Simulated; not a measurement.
# Cr2I4, r2SCAN +U: a self-consistent calculation at fixed positions

Program: an electronic-structure code (development build), plane waves with its own PAW datasets. The cell is a known structure type with other elements put in, at an estimated volume. It was generated, and needn't be a real material.

## Input

Lengths are in Å, energies in eV and positions fractional. Keys for the starting density, mixing and convergence are left out.

```yaml
crystal:
  lattice:
    - [2.096515, 3.631272, 0.0]
    - [-4.193028, 4.841696, 7.070601]
    - [2.096515, 1.210424, 7.070601]
  atoms:
    - { symbol: Cr, position: [0.0, 0.0, 0.0] }
    - { symbol: Cr, position: [0.5, 0.5, 0.5] }
    - { symbol: I, position: [0.125, 0.625, 0.125] }
    - { symbol: I, position: [0.625, 0.125, 0.625] }
    - { symbol: I, position: [0.375, 0.875, 0.375] }
    - { symbol: I, position: [0.875, 0.375, 0.875] }
kpoints:
  mp_grid: { grid: [5, 3, 3], shift: [0.0, 0.0, 0.0] }
magnetization:
  spin_polarized: true
  magnetic_field: 31.75
scf:
  occupations: { method: fermi_dirac }
hamiltonian:
  pseudopotentials: { kind: paw }
  xc: r2scan
  hubbard:
    projectors: all-electron-ortho-atomic
    sites: [{ species: Cr, l: d, u_eff: 2.16 }]
basis:
  ecutwfc: 500
```

## Result

- Free energy: -36879.4220 eV per cell, -6146.5703 eV per atom (its zero depends on the PAW datasets)
- Energy extrapolated to zero smearing: -36879.4080 eV per cell
- Valence electrons: 96
- k-points at the start of the run: 23 (the crystal's symmetry wasn't imposed)
- Spin: collinear
- Total spin moment of the cell: about 8.0 μB

Electrons near each atom are the smooth valence density's integral over a sphere (radii in Å: Cr 1.40, I 1.40). The spheres may overlap, only waves up to 11 Å⁻¹ are summed, and the values aren't ionic charges. The spin moments are the program's own, from other spheres that don't overlap.

| Atom | Electrons | Spin moment, μB |
|---|---|---|
| Cr 1 | 12.66 | 3.93 |
| Cr 2 | 12.66 | 3.93 |
| I 3 | 15.09 | -0.09 |
| I 4 | 15.09 | -0.09 |
| I 5 | 15.09 | -0.09 |
| I 6 | 15.09 | -0.09 |

Long-wave Fourier components of the smooth valence density, as the integral over the cell of the density times exp(-iG·r), in electrons:

| h k l | d, Å | Re | Im |
|---|---|---|---|
| 0 1 1 | 7.071 | 25.4 | 0.00 |
| 1 1 1 | 4.020 | 0.02 | 0.00 |
| 1 0 0 | 4.020 | -0.02 | 0.00 |
| 1 1 0 | 3.579 | 20.5 | 0.00 |
| 1 0 1 | 3.579 | 20.5 | 0.00 |
| 0 2 0 | 3.579 | 20.5 | 0.00 |
| 0 2 2 | 3.535 | -25.5 | 0.00 |
| 1 2 1 | 3.436 | -24.9 | 0.00 |
| 1 -1 0 | 3.436 | -24.9 | 0.00 |
| 0 1 -1 | 3.436 | -24.9 | 0.00 |
| 1 2 2 | 3.133 | -0.09 | 0.00 |
| 1 -1 -1 | 3.133 | 0.09 | 0.00 |
| 1 0 -1 | 2.996 | 59.0 | 0.00 |
| 1 1 2 | 2.996 | 59.0 | 0.00 |

This state isn't known to be the ground state.
